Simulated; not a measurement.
# PrO2, PBE +U with spin-orbit coupling: a self-consistent calculation at fixed positions

Program: an electronic-structure code (development build), plane waves with its own PAW datasets. The cell is a known structure type with other elements put in, at an estimated volume, with no exact symmetry. It was generated, and needn't be a real material.

## Input

Lengths are in Å, energies in eV and positions fractional. Keys for the starting density, mixing and convergence are left out.

```yaml
crystal:
  lattice:
    - [0.0, 2.67265653, 2.67265653]
    - [2.67265653, 0.0, 2.67265653]
    - [2.67265653, 2.67265653, 0.0]
  atoms:
    - { symbol: Pr, position: [0.011997667, 0.976699828, 0.019025641] }
    - { symbol: O, position: [0.259078556, 0.243018364, 0.267558944] }
    - { symbol: O, position: [0.73892065, 0.745770631, 0.767255988] }
kpoints:
  mp_grid: { grid: [6, 6, 6], shift: [0.0, 0.0, 0.0] }
magnetization:
  noncollinear: true
  spin_orbit: true
scf:
  occupations: { method: fermi_dirac, width: 0.0276 }
hamiltonian:
  pseudopotentials: { kind: paw_fr }
  xc: pbe
  hubbard:
    projectors: all-electron-ortho-atomic
    sites: [{ species: Pr, l: f, u_eff: 2.74 }]
basis:
  ecutwfc: 420
```

## Result

- Free energy: -8078.6240 eV per cell, -2692.8747 eV per atom (its zero depends on the PAW datasets)
- Energy extrapolated to zero smearing: -8078.6193 eV per cell
- Valence electrons: 25
- k-points at the start of the run: 112
- Spin: spinor wavefunctions, with every site's spin moment under 0.01 μB

Electrons near each atom are the smooth valence density's integral over a sphere (radii in Å: Pr 1.40, O 0.95). The spheres may overlap, only waves up to 11 Å⁻¹ are summed, and the values aren't ionic charges.

| Atom | Electrons |
|---|---|
| Pr 1 | 10.59 |
| O 2 | 5.71 |
| O 3 | 5.72 |

Eigenvalues of the Hubbard occupation matrices (spin and orbital together):

- Pr 1 4f: 0.03 0.03 0.03 0.03 0.04 0.04 0.05 0.05 0.06 0.06 0.14 0.14 0.61 0.61

Long-wave Fourier components of the smooth valence density, as its integral over the cell times exp(-iG·r), in electrons:

| h k l | d, Å | Re | Im |
|---|---|---|---|
| 0 0 1 | 3.086 | 5.74 | -0.69 |
| 0 1 0 | 3.086 | 5.80 | 0.84 |
| 1 0 0 | 3.086 | 5.19 | -0.43 |
| 1 1 1 | 3.086 | 6.29 | -0.32 |
| 0 1 1 | 2.673 | -3.74 | 0.75 |
| 1 0 1 | 2.673 | -3.79 | -0.04 |
| 1 1 0 | 2.673 | -3.75 | -0.02 |
| 0 1 -1 | 1.890 | 7.34 | 1.30 |
| 1 0 -1 | 1.890 | 7.42 | 0.73 |
| 1 1 2 | 1.890 | 7.34 | -1.30 |
| 1 2 1 | 1.890 | 7.45 | 0.00 |
| 1 -1 0 | 1.890 | 7.40 | -0.57 |
| 2 1 1 | 1.890 | 7.40 | -0.57 |
| 0 1 2 | 1.612 | 0.79 | -0.07 |

This state isn't known to be the ground state. An open f shell has many self-consistent states, and a run often ends in a higher one.
